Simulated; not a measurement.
# TeCd, PBEsol: a self-consistent calculation at fixed positions

Program: an electronic-structure code (development build), plane waves with its own PAW datasets. The cell is a known structure type with other elements put in, at an estimated volume. It was generated, and needn't be a real material.

## Input

Lengths are in Å, energies in eV and positions fractional. Keys for the starting density, mixing and convergence are left out.

```yaml
crystal:
  lattice:
    - [0.0, 3.151327, 3.151327]
    - [3.151327, 0.0, 3.151327]
    - [3.151327, 3.151327, 0.0]
  atoms:
    - { symbol: Te, position: [0.5, 0.5, 0.5] }
    - { symbol: Cd, position: [0.0, 0.0, 0.0] }
kpoints:
  mp_grid: { grid: [5, 5, 5], shift: [0.0, 0.0, 0.0] }
magnetization:
  spin_polarized: false
scf:
  occupations: { method: methfessel_paxton, width: 0.1948 }
  lower_state_search: "off"
hamiltonian:
  pseudopotentials: { kind: paw }
  xc: pbesol
basis:
  ecutwfc: 420
```

## Result

- Free energy: -15085.9062 eV per cell, -7542.9531 eV per atom (its zero depends on the PAW datasets)
- Energy extrapolated to zero smearing: -15085.9059 eV per cell
- Valence electrons: 36
- k-points at the start of the run: 10
- Spin: not polarised

Electrons near each atom are the smooth valence density's integral over a sphere (radii in Å: Te 1.40, Cd 1.40). The spheres may overlap, only waves up to 11 Å⁻¹ are summed, and the values aren't ionic charges.

| Atom | Electrons |
|---|---|
| Te 1 | 14.03 |
| Cd 2 | 18.52 |

Long-wave Fourier components of the smooth valence density, as its integral over the cell times exp(-iG·r), in electrons:

| h k l | d, Å | Re | Im |
|---|---|---|---|
| 0 0 1 | 3.639 | 4.10 | 0.00 |
| 0 1 0 | 3.639 | 4.10 | 0.00 |
| 1 0 0 | 3.639 | 4.10 | 0.00 |
| 1 1 1 | 3.639 | 4.10 | 0.00 |
| 0 1 1 | 3.151 | 23.6 | 0.00 |
| 1 0 1 | 3.151 | 23.6 | 0.00 |
| 1 1 0 | 3.151 | 23.6 | 0.00 |
| 0 1 -1 | 2.228 | 17.3 | 0.00 |
| 1 0 -1 | 2.228 | 17.3 | 0.00 |
| 1 1 2 | 2.228 | 17.3 | 0.00 |
| 1 2 1 | 2.228 | 17.3 | 0.00 |
| 1 -1 0 | 2.228 | 17.3 | 0.00 |
| 2 1 1 | 2.228 | 17.3 | 0.00 |
| 0 1 2 | 1.900 | 3.13 | 0.00 |

This state isn't known to be the ground state.
